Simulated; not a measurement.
# BaMn2O3, PBE +U: a self-consistent calculation at fixed positions

Program: an electronic-structure code (development build), plane waves with its own PAW datasets. The cell matches entry 2002227 of the Crystallography Open Database, at 0.977 times its volume per atom.

## Input

Lengths are in Å, energies in eV and positions fractional. Keys for the starting density, mixing and convergence are left out.

```yaml
crystal:
  lattice:
    - [-5.44057711, 2.17533789, 1.7620981]
    - [5.44057711, -2.17533789, 1.7620981]
    - [5.44057711, 2.17533789, -1.7620981]
  atoms:
    - { symbol: Ba, position: [0.5, 0.5, 0.0] }
    - { symbol: Mn, position: [0.5, 0.1883, 0.6883], spin: 4.5 }
    - { symbol: Mn, position: [0.5, 0.8117, 0.3117], spin: -4.5 }
    - { symbol: O, position: [0.0, 0.203, 0.203] }
    - { symbol: O, position: [0.0, 0.797, 0.797] }
    - { symbol: O, position: [0.5, 0.0, 0.5] }
kpoints:
  mp_grid: { grid: [7, 5, 5], shift: [0.5, 0.0, 0.5] }
magnetization:
  spin_polarized: true
scf:
  occupations: { method: fermi_dirac, width: 0.0148 }
hamiltonian:
  pseudopotentials: { kind: paw }
  xc: pbe
  hubbard:
    projectors: all-electron-ortho-atomic
    sites: [{ species: Mn, l: d, u_eff: 6.27 }]
basis:
  ecutwfc: 420
```

## Result

- Free energy: -15450.1528 eV per cell, -2575.0255 eV per atom (its zero depends on the PAW datasets)
- Energy extrapolated to zero smearing: -15450.1528 eV per cell
- Valence electrons: 58
- k-points at the start of the run: 88
- Spin: collinear
- Total spin moment of the cell: about 0.0 μB

Electrons near each atom are the smooth valence density's integral over a sphere (radii in Å: Ba 1.40, Mn 1.40, O 0.95). The spheres may overlap, only waves up to 11 Å⁻¹ are summed, and the values aren't ionic charges. The spin moments are the program's own, from other spheres that don't overlap.

| Atom | Electrons | Spin moment, μB |
|---|---|---|
| Ba 1 | 7.43 | 0.00 |
| Mn 2 | 14.31 | 4.07 |
| Mn 3 | 14.31 | -4.07 |
| O 4 | 5.71 | -0.01 |
| O 5 | 5.71 | 0.01 |
| O 6 | 5.68 | 0.00 |

Long-wave Fourier components of the smooth valence density, as its integral over the cell times exp(-iG·r), in electrons:

| h k l | d, Å | Re | Im |
|---|---|---|---|
| 1 -1 -1 | 5.441 | -15.4 | 0.00 |
| 0 0 1 | 4.040 | -5.88 | 0.00 |
| 1 -1 0 | 4.040 | -5.88 | 0.00 |
| 0 1 0 | 3.353 | 11.9 | 0.00 |
| 1 0 -1 | 3.353 | 11.9 | 0.00 |
| 1 -1 -2 | 2.786 | 10.0 | 0.00 |
| 2 -2 -1 | 2.786 | 10.0 | 0.00 |
| 0 1 -1 | 2.739 | -18.1 | 0.00 |
| 1 0 0 | 2.739 | -18.1 | 0.00 |
| 2 -2 -2 | 2.720 | 10.8 | 0.00 |
| 1 -2 -1 | 2.528 | -21.6 | 0.00 |
| 2 -1 -2 | 2.528 | -21.6 | 0.00 |
| 0 1 1 | 2.446 | 0.48 | 0.00 |
| 1 0 -2 | 2.446 | 0.48 | 0.00 |

This state isn't known to be the ground state.
